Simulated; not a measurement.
# Ni2Cr4O8, PBE +U: a self-consistent calculation at fixed positions

Program: an electronic-structure code (development build), plane waves with its own PAW datasets. The cell matches entry 2009226 of the Crystallography Open Database, at 0.984 times its volume per atom.

## Input

Lengths are in Å, energies in eV and positions fractional. Keys for the starting density, mixing and convergence are left out.

```yaml
crystal:
  lattice:
    - [0.0, 4.13205768, 4.13205768]
    - [4.13205768, 0.0, 4.13205768]
    - [4.13205768, 4.13205768, 0.0]
  atoms:
    - { symbol: Ni, position: [0.375, 0.375, 0.375], spin: 2.0 }
    - { symbol: Ni, position: [0.625, 0.625, 0.625], spin: 2.0 }
    - { symbol: Cr, position: [0.0, 0.0, 0.5], spin: 3.0 }
    - { symbol: Cr, position: [0.0, 0.5, 0.0], spin: 3.0 }
    - { symbol: Cr, position: [0.0, 0.0, 0.0], spin: 3.0 }
    - { symbol: Cr, position: [0.5, 0.0, 0.0], spin: 3.0 }
    - { symbol: O, position: [0.2386, 0.2385, 0.2385] }
    - { symbol: O, position: [0.2156, 0.7615, 0.7614] }
    - { symbol: O, position: [0.2385, 0.2386, 0.7844] }
    - { symbol: O, position: [0.7615, 0.2156, 0.7615] }
    - { symbol: O, position: [0.7844, 0.2385, 0.2385] }
    - { symbol: O, position: [0.7615, 0.7614, 0.7615] }
    - { symbol: O, position: [0.2385, 0.7844, 0.2386] }
    - { symbol: O, position: [0.7614, 0.7615, 0.2156] }
kpoints:
  mp_grid: { grid: [4, 4, 4], shift: [0.0, 0.0, 0.0] }
magnetization:
  spin_polarized: true
scf:
  occupations: { method: fermi_dirac }
  lower_state_search: full
hamiltonian:
  pseudopotentials: { kind: paw }
  xc: pbe
  hubbard:
    projectors: all-electron-ortho-atomic
    sites:
      - { species: Cr, l: d, u_eff: 3.86 }
      - { species: Ni, l: d, u_eff: 4.77 }
basis:
  ecutwfc: 420
```

## Result

- Free energy: -29721.2764 eV per cell, -2122.9483 eV per atom (its zero depends on the PAW datasets)
- Energy extrapolated to zero smearing: -29721.2764 eV per cell
- Valence electrons: 140
- k-points at the start of the run: 36 (the crystal's symmetry wasn't imposed)
- Spin: collinear
- Total spin moment of the cell: about 8.0 μB

Electrons near each atom are the smooth valence density's integral over a sphere (radii in Å: Ni 1.38, Cr 1.40, O 0.95). The spheres may overlap, only waves up to 11 Å⁻¹ are summed, and the values aren't ionic charges. The spin moments are the program's own, from other spheres that don't overlap.

| Atom | Electrons | Spin moment, μB |
|---|---|---|
| Ni 1 | 17.72 | -1.62 |
| Ni 2 | 17.72 | -1.62 |
| Cr 3 | 14.22 | 2.44 |
| Cr 4 | 14.22 | 2.45 |
| Cr 5 | 14.22 | 2.44 |
| Cr 6 | 14.22 | 2.45 |
| O 7 | 5.81 | -0.04 |
| O 8 | 5.80 | -0.07 |
| O 9 | 5.80 | -0.07 |
| O 10 | 5.80 | -0.07 |
| O 11 | 5.80 | -0.07 |
| O 12 | 5.80 | -0.07 |
| O 13 | 5.80 | -0.07 |
| O 14 | 5.81 | -0.04 |

Long-wave Fourier components of the smooth valence density, as its integral over the cell times exp(-iG·r), in electrons:

| h k l | d, Å | Re | Im |
|---|---|---|---|
| 0 0 1 | 4.771 | 5.56 | 0.01 |
| 0 1 0 | 4.771 | 5.52 | 0.00 |
| 1 0 0 | 4.771 | 5.52 | 0.00 |
| 1 1 1 | 4.771 | -5.56 | -0.01 |
| 1 1 0 | 4.132 | 0.03 | 0.00 |
| 0 1 -1 | 2.922 | 27.2 | 0.04 |
| 1 0 -1 | 2.922 | 27.2 | 0.04 |
| 1 1 2 | 2.922 | -27.2 | 0.08 |
| 1 -1 0 | 2.922 | 27.3 | 0.00 |
| 1 2 1 | 2.922 | -27.2 | 0.04 |
| 2 1 1 | 2.922 | -27.2 | 0.04 |
| 0 1 2 | 2.492 | 32.4 | -0.06 |
| 0 2 1 | 2.492 | 32.4 | 0.00 |
| 1 0 2 | 2.492 | 32.4 | -0.05 |

This state isn't known to be the ground state.
